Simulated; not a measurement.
# Co2O4, HSE06: a self-consistent calculation at fixed positions

Program: an electronic-structure code (development build), plane waves with its own PAW datasets. The cell is a known structure type with other elements put in, at an estimated volume. It was generated, and needn't be a real material.

## Input

Lengths are in Å, energies in eV and positions fractional. Keys for the starting density, mixing and convergence are left out.

```yaml
crystal:
  lattice:
    - [4.319264, 0.0, 0.0]
    - [0.0, 4.319264, 0.0]
    - [0.0, 0.0, 2.982317]
  atoms:
    - { symbol: Co, position: [0.0, 0.0, 0.0], spin: 3.0 }
    - { symbol: Co, position: [0.5, 0.5, 0.5], spin: 3.0 }
    - { symbol: O, position: [0.3053, 0.3053, 0.0], spin: 0.0 }
    - { symbol: O, position: [0.1947, 0.8053, 0.5], spin: 0.0 }
    - { symbol: O, position: [0.6947, 0.6947, 0.0], spin: 0.0 }
    - { symbol: O, position: [0.8053, 0.1947, 0.5], spin: 0.0 }
kpoints:
  mp_grid: { grid: [4, 4, 6], shift: [0, 0, 0] }
magnetization:
  spin_polarized: true
scf:
  occupations: { method: gaussian, width: 0.0125 }
hamiltonian:
  pseudopotentials: { kind: paw }
  xc: hse06
basis:
  ecutwfc: 420
```

## Result

- Free energy: -12511.6662 eV per cell, -2085.2777 eV per atom (its zero depends on the PAW datasets)
- Energy extrapolated to zero smearing: -12511.6662 eV per cell
- Valence electrons: 58
- k-points at the start of the run: 24
- Spin: collinear
- Total spin moment of the cell: about 2.0 μB

Electrons near each atom are the smooth valence density's integral over a sphere (radii in Å: Co 1.39, O 0.95). The spheres may overlap, only waves up to 11 Å⁻¹ are summed, and the values aren't ionic charges. The spin moments are the program's own, from other spheres that don't overlap.

| Atom | Electrons | Spin moment, μB |
|---|---|---|
| Co 1 | 17.75 | 0.83 |
| Co 2 | 17.75 | 0.83 |
| O 3 | 5.66 | 0.06 |
| O 4 | 5.66 | 0.06 |
| O 5 | 5.66 | 0.06 |
| O 6 | 5.66 | 0.06 |

Long-wave Fourier components of the smooth valence density, as the integral over the cell of the density times exp(-iG·r), in electrons:

| h k l | d, Å | Re | Im |
|---|---|---|---|
| 1 1 0 | 3.054 | 26.8 | 0.00 |
| 1 -1 0 | 3.054 | 26.8 | 0.00 |
| 0 1 1 | 2.454 | 16.8 | 0.00 |
| 0 1 -1 | 2.454 | 16.8 | 0.00 |
| 1 0 1 | 2.454 | 16.8 | 0.00 |
| 1 0 -1 | 2.454 | 16.8 | 0.00 |
| 0 2 0 | 2.160 | 10.1 | 0.00 |
| 2 0 0 | 2.160 | 10.1 | 0.00 |
| 1 1 1 | 2.134 | -11.5 | 0.00 |
| 1 1 -1 | 2.134 | -11.5 | 0.00 |
| 1 -1 1 | 2.134 | 11.5 | 0.00 |
| 1 -1 -1 | 2.134 | 11.5 | 0.00 |
| 1 2 0 | 1.932 | 6.87 | 0.00 |
| 1 -2 0 | 1.932 | -6.87 | 0.00 |

This state isn't known to be the ground state. A hybrid can settle in a wrong state on a partly filled d or f shell, so these values are doubtful.
